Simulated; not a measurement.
# Cu2GeSiSr, a composed functional: a self-consistent calculation at fixed positions

Program: an electronic-structure code (development build), plane waves with its own PAW datasets. The cell is a crystal's, with a point defect. It was generated, and needn't be a real material.

## Input

Lengths are in Å, energies in eV and positions fractional. Keys for the starting density, mixing and convergence are left out.

```yaml
crystal:
  lattice:
    - [-0.022285, 4.207217, 0.025028]
    - [4.18621, -0.022285, -0.010091]
    - [2.093975, 2.06267, -5.016638]
  atoms:
    - { symbol: Cu, position: [0.760241, 0.248123, 0.479108] }
    - { symbol: Cu, position: [0.248184, 0.749865, 0.524858] }
    - { symbol: Ge, position: [0.341233, 0.386011, 0.258924] }
    - { symbol: Si, position: [0.627594, 0.653782, 0.738874] }
    - { symbol: Sr, position: [0.010952, 0.987635, 0.992533] }
kpoints:
  mp_grid: { grid: [5, 5, 4], shift: [0.5, 0.0, 0.5] }
magnetization:
  spin_polarized: false
scf:
  occupations: { method: fermi_dirac }
  lower_state_search: "off"
hamiltonian:
  pseudopotentials: { kind: paw }
  xc: { exchange: { rpw86: 0.59, rpbe: 0.41 }, correlation: pbe }
basis:
  ecutwfc: 420
```

## Result

- Free energy: -21818.3859 eV per cell, -4363.6772 eV per atom (its zero depends on the PAW datasets)
- Energy extrapolated to zero smearing: -21818.3549 eV per cell
- Valence electrons: 66
- k-points at the start of the run: 50
- Spin: not polarised

Electrons near each atom are the smooth valence density's integral over a sphere (radii in Å: Cu 1.40, Ge 1.40, Si 1.40, Sr 1.40). The spheres may overlap, only waves up to 11 Å⁻¹ are summed, and the values aren't ionic charges.

| Atom | Electrons |
|---|---|
| Cu 1 | 18.79 |
| Cu 2 | 18.78 |
| Ge 3 | 13.20 |
| Si 4 | 3.53 |
| Sr 5 | 8.13 |

Long-wave Fourier components of the smooth valence density, as its integral over the cell times exp(-iG·r), in electrons:

| h k l | d, Å | Re | Im |
|---|---|---|---|
| 0 0 1 | 5.024 | -27.5 | -8.65 |
| 1 0 0 | 3.897 | -0.06 | -8.34 |
| 0 1 1 | 3.870 | -7.04 | 8.29 |
| 1 0 1 | 3.864 | -0.75 | 4.79 |
| 0 1 0 | 3.858 | -3.21 | -5.18 |
| 1 -1 0 | 2.983 | -14.2 | 3.18 |
| 1 1 1 | 2.952 | -13.6 | 1.89 |
| 1 0 -1 | 2.635 | 7.22 | -4.35 |
| 0 1 2 | 2.621 | 19.5 | 5.07 |
| 0 1 -1 | 2.609 | 14.3 | -5.85 |
| 1 0 2 | 2.605 | 3.24 | 6.93 |
| 1 -1 -1 | 2.578 | 27.3 | 6.43 |
| 1 -1 1 | 2.552 | 32.1 | -9.55 |
| 1 1 0 | 2.550 | 29.1 | 7.58 |

This state isn't known to be the ground state.
